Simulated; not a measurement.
# Ru3Pr4Si4, PBE: a self-consistent calculation at fixed positions

Program: an electronic-structure code (development build), plane waves with its own PAW datasets. The cell is a crystal's, with a point defect. It was generated, and needn't be a real material.

## Input

Lengths are in Å, energies in eV and positions fractional. Keys for the starting density, mixing and convergence are left out.

```yaml
crystal:
  lattice:
    - [4.055669, 0.006025, -6.326016]
    - [-0.020401, 4.162978, -0.016101]
    - [4.332336, -0.046827, 6.49459]
  atoms:
    - { symbol: Ru, position: [0.888086, 0.266644, 0.895394] }
    - { symbol: Ru, position: [0.105357, 0.74042, 0.114094] }
    - { symbol: Ru, position: [0.629144, 0.742568, 0.605703] }
    - { symbol: Pr, position: [0.301403, 0.252533, 0.970188] }
    - { symbol: Pr, position: [0.805393, 0.216661, 0.453939] }
    - { symbol: Pr, position: [0.237864, 0.739901, 0.552384] }
    - { symbol: Pr, position: [0.727864, 0.747653, 0.04232] }
    - { symbol: Si, position: [0.056808, 0.254798, 0.219429] }
    - { symbol: Si, position: [0.53123, 0.263497, 0.726438] }
    - { symbol: Si, position: [0.462057, 0.741441, 0.277744] }
    - { symbol: Si, position: [0.971468, 0.743212, 0.780288] }
kpoints:
  mp_grid: { grid: [3, 4, 3], shift: [0.0, 0.0, 0.5] }
magnetization:
  spin_polarized: false
scf:
  occupations: { method: fermi_dirac }
  lower_state_search: "off"
hamiltonian:
  pseudopotentials: { kind: paw }
  xc: pbe
basis:
  ecutwfc: 420
```

## Result

- Free energy: -47921.9033 eV per cell, -4356.5367 eV per atom (its zero depends on the PAW datasets)
- Energy extrapolated to zero smearing: -47921.1494 eV per cell
- Valence electrons: 116
- k-points at the start of the run: 19
- Spin: not polarised

Electrons near each atom are the smooth valence density's integral over a sphere (radii in Å: Ru 1.40, Pr 1.40, Si 1.40). The spheres may overlap, only waves up to 11 Å⁻¹ are summed, and the values aren't ionic charges.

| Atom | Electrons |
|---|---|
| Ru 1 | 15.58 |
| Ru 2 | 15.71 |
| Ru 3 | 15.45 |
| Pr 4 | 10.52 |
| Pr 5 | 10.48 |
| Pr 6 | 10.51 |
| Pr 7 | 10.63 |
| Si 8 | 3.90 |
| Si 9 | 3.58 |
| Si 10 | 3.48 |
| Si 11 | 3.88 |

Long-wave Fourier components of the smooth valence density, as its integral over the cell times exp(-iG·r), in electrons:

| h k l | d, Å | Re | Im |
|---|---|---|---|
| 0 0 1 | 7.152 | 11.7 | 7.87 |
| 1 0 0 | 6.884 | 11.9 | 10.1 |
| 1 0 -1 | 6.406 | 27.9 | 0.89 |
| 1 0 1 | 4.191 | 7.07 | -12.4 |
| 0 1 0 | 4.163 | -2.15 | 12.4 |
| 1 0 -2 | 3.871 | 9.60 | -4.75 |
| 2 0 -1 | 3.743 | 10.9 | 9.04 |
| 0 1 -1 | 3.617 | -8.45 | -8.22 |
| 0 1 1 | 3.579 | 3.96 | -10.6 |
| 0 0 2 | 3.576 | 24.7 | -12.5 |
| 1 -1 0 | 3.568 | -6.02 | 8.87 |
| 1 1 0 | 3.556 | 5.10 | -6.69 |
| 1 1 -1 | 3.503 | -19.5 | 11.1 |
| 1 -1 -1 | 3.478 | 13.4 | -14.2 |

This state isn't known to be the ground state.
